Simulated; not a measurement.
# Pd, PBE: a self-consistent calculation at fixed positions

Program: an electronic-structure code (development build), plane waves with its own PAW datasets. The system is an isolated atom, molecule or cluster in a periodic box.

## Input

Lengths are in Å, energies in eV and positions fractional. Keys for the starting density, mixing and convergence are left out.

```yaml
crystal:
  lattice:
    - [7.312412, 0.0, 0.0]
    - [0.0, 9.448794, 0.0]
    - [0.0, 0.0, 7.447509]
  atoms:
    - { symbol: Pd, position: [0.499424, 0.344806, 0.822811] }
kpoints:
  mp_grid: { grid: [1, 1, 1], shift: [0.0, 0.0, 0.0] }
magnetization:
  spin_polarized: false
scf:
  occupations: { method: fermi_dirac }
  lower_state_search: "off"
hamiltonian:
  pseudopotentials: { kind: paw }
  xc: pbe
basis:
  ecutwfc: 420
```

## Result

- Free energy: -6969.1697 eV per cell, -6969.1697 eV per atom (its zero depends on the PAW datasets)
- Energy extrapolated to zero smearing: -6969.1257 eV per cell
- Valence electrons: 18
- k-points at the start of the run: 1
- Spin: not polarised

Electrons near each atom are the smooth valence density's integral over a sphere (radii in Å: Pd 1.40). The spheres may overlap, only waves up to 11 Å⁻¹ are summed, and the values aren't ionic charges.

| Atom | Electrons |
|---|---|
| Pd 1 | 16.97 |

Long-wave Fourier components of the smooth valence density, as its integral over the cell times exp(-iG·r), in electrons:

| h k l | d, Å | Re | Im |
|---|---|---|---|
| 0 1 0 | 9.449 | -9.63 | -14.2 |
| 0 0 1 | 7.447 | 7.37 | 15.0 |
| 1 0 0 | 7.312 | -16.6 | -0.06 |
| 0 1 1 | 5.849 | 7.89 | -13.8 |
| 0 1 -1 | 5.849 | -15.8 | 2.20 |
| 1 1 0 | 5.783 | 8.87 | 13.2 |
| 1 -1 0 | 5.783 | 8.96 | -13.1 |
| 1 0 1 | 5.218 | -6.78 | -13.9 |
| 1 0 -1 | 5.218 | -6.88 | 13.9 |
| 0 2 0 | 4.724 | -5.56 | 13.9 |
| 1 1 1 | 4.568 | -7.38 | 12.9 |
| 1 1 -1 | 4.568 | 14.7 | -1.99 |
| 1 -1 1 | 4.568 | 14.7 | 2.10 |
| 1 -1 -1 | 4.568 | -7.29 | -12.9 |

This state isn't known to be the ground state.
